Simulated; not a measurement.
# Au2Yb2Sb2, r2SCAN +U: a self-consistent calculation at fixed positions

Program: an electronic-structure code (development build), plane waves with its own PAW datasets. The cell matches entry 1510288 of the Crystallography Open Database, at 1.019 times its volume per atom.

## Input

Lengths are in Å, energies in eV and positions fractional. Keys for the starting density, mixing and convergence are left out.

```yaml
crystal:
  lattice:
    - [4.66677849, 0.0, 0.0]
    - [-2.33338924, 4.04155254, 0.0]
    - [0.0, 0.0, 7.77786351]
  atoms:
    - { symbol: Au, position: [0.3333, 0.6667, 0.0462], spin: 0.0 }
    - { symbol: Au, position: [0.6666, 0.3333, 0.5462], spin: 0.0 }
    - { symbol: Yb, position: [0.0, 0.0, 0.25], spin: 1.0 }
    - { symbol: Yb, position: [0.0, 0.0, 0.75], spin: 1.0 }
    - { symbol: Sb, position: [0.3333, 0.6667, 0.4733], spin: 0.0 }
    - { symbol: Sb, position: [0.6666, 0.3333, 0.9733], spin: 0.0 }
kpoints:
  mp_grid: { grid: [5, 5, 3], shift: [0.0, 0.0, 0.0] }
magnetization:
  spin_polarized: true
scf:
  occupations: { method: cold, width: 0.0448 }
hamiltonian:
  pseudopotentials: { kind: paw }
  xc: r2scan
  hubbard:
    projectors: all-electron-ortho-atomic
    sites: [{ species: Yb, l: f, u_eff: 4.78 }]
basis:
  ecutwfc: 500
```

## Result

- Free energy: -66941.8013 eV per cell, -11156.9669 eV per atom (its zero depends on the PAW datasets)
- Energy extrapolated to zero smearing: -66941.8012 eV per cell
- Valence electrons: 116
- k-points at the start of the run: 24
- Spin: collinear, with every site's spin moment under 0.01 μB

Electrons near each atom are the smooth valence density's integral over a sphere (radii in Å: Au 1.40, Yb 1.40, Sb 1.40). The spheres may overlap, only waves up to 11 Å⁻¹ are summed, and the values aren't ionic charges.

| Atom | Electrons |
|---|---|
| Au 1 | 17.94 |
| Au 2 | 17.94 |
| Yb 3 | 22.08 |
| Yb 4 | 22.08 |
| Sb 5 | 13.24 |
| Sb 6 | 13.24 |

Long-wave Fourier components of the smooth valence density, as its integral over the cell times exp(-iG·r), in electrons:

| h k l | d, Å | Re | Im |
|---|---|---|---|
| 0 1 0 | 4.042 | 12.7 | 0.00 |
| 1 0 0 | 4.042 | 12.6 | -0.01 |
| 1 -1 0 | 4.042 | 12.6 | -0.01 |
| 0 0 2 | 3.889 | 6.21 | -8.46 |
| 0 1 1 | 3.586 | 9.66 | 4.96 |
| 0 1 -1 | 3.586 | -9.66 | 4.96 |
| 1 0 1 | 3.586 | -9.66 | -4.97 |
| 1 0 -1 | 3.586 | 9.66 | -4.96 |
| 1 -1 1 | 3.586 | 9.66 | 4.97 |
| 1 -1 -1 | 3.586 | -9.66 | 4.96 |
| 0 1 2 | 2.802 | -48.8 | 3.23 |
| 0 1 -2 | 2.802 | -48.8 | -3.23 |
| 1 0 2 | 2.802 | -48.8 | 3.22 |
| 1 0 -2 | 2.802 | -48.8 | -3.23 |

This state isn't known to be the ground state.
